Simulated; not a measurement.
# Cl4Be2, BLYP: a self-consistent calculation at fixed positions

Program: an electronic-structure code (development build), plane waves with its own PAW datasets. The cell is strained, with displaced atoms. It was generated, and needn't be a real material.

## Input

Lengths are in Å, energies in eV and positions fractional. Keys for the starting density, mixing and convergence are left out.

```yaml
crystal:
  lattice:
    - [-0.046044, -0.051205, 5.187435]
    - [5.227978, -0.004849, -0.046555]
    - [2.632512, 4.801971, -2.665031]
  atoms:
    - { symbol: Cl, position: [0.185613, 0.124399, 0.241127] }
    - { symbol: Cl, position: [0.949911, 0.88795, 0.810183] }
    - { symbol: Cl, position: [0.319083, 0.332417, 0.753558] }
    - { symbol: Cl, position: [0.651763, 0.695593, 0.224774] }
    - { symbol: Be, position: [0.252732, 0.984268, 0.039064] }
    - { symbol: Be, position: [0.761064, 0.04029, 0.036657] }
kpoints:
  mp_grid: { grid: [4, 4, 4], shift: [0.5, 0.5, 0.0] }
magnetization:
  spin_polarized: false
scf:
  occupations: { method: fermi_dirac }
  lower_state_search: "off"
hamiltonian:
  pseudopotentials: { kind: paw }
  xc: blyp
basis:
  ecutwfc: 420
```

## Result

- Free energy: -4531.8594 eV per cell, -755.3099 eV per atom (its zero depends on the PAW datasets)
- Energy extrapolated to zero smearing: -4531.8594 eV per cell
- Valence electrons: 32
- k-points at the start of the run: 32
- Spin: not polarised

Electrons near each atom are the smooth valence density's integral over a sphere (radii in Å: Cl 1.28, Be 1.31). The spheres may overlap, only waves up to 11 Å⁻¹ are summed, and the values aren't ionic charges.

| Atom | Electrons |
|---|---|
| Cl 1 | 6.36 |
| Cl 2 | 6.36 |
| Cl 3 | 6.29 |
| Cl 4 | 6.35 |
| Be 5 | 3.32 |
| Be 6 | 2.14 |

Long-wave Fourier components of the smooth valence density, as its integral over the cell times exp(-iG·r), in electrons:

| h k l | d, Å | Re | Im |
|---|---|---|---|
| 0 0 1 | 4.778 | 5.42 | -0.68 |
| 1 0 -1 | 4.597 | -1.18 | -2.52 |
| 0 1 0 | 4.590 | 5.42 | 0.00 |
| 0 1 1 | 4.582 | 5.89 | 0.27 |
| 1 0 0 | 4.520 | 1.85 | -3.77 |
| 1 -1 -1 | 3.715 | 1.66 | -0.61 |
| 1 1 0 | 3.649 | -4.13 | -0.48 |
| 1 -1 -2 | 2.951 | -13.2 | -0.06 |
| 1 1 -1 | 2.922 | 11.7 | -2.44 |
| 1 -1 0 | 2.915 | 12.9 | -1.47 |
| 1 1 1 | 2.879 | -10.8 | 3.22 |
| 1 0 -2 | 2.739 | -0.25 | 0.08 |
| 0 1 -1 | 2.723 | -0.08 | 1.69 |
| 0 1 2 | 2.718 | -1.37 | 1.82 |

This state isn't known to be the ground state.
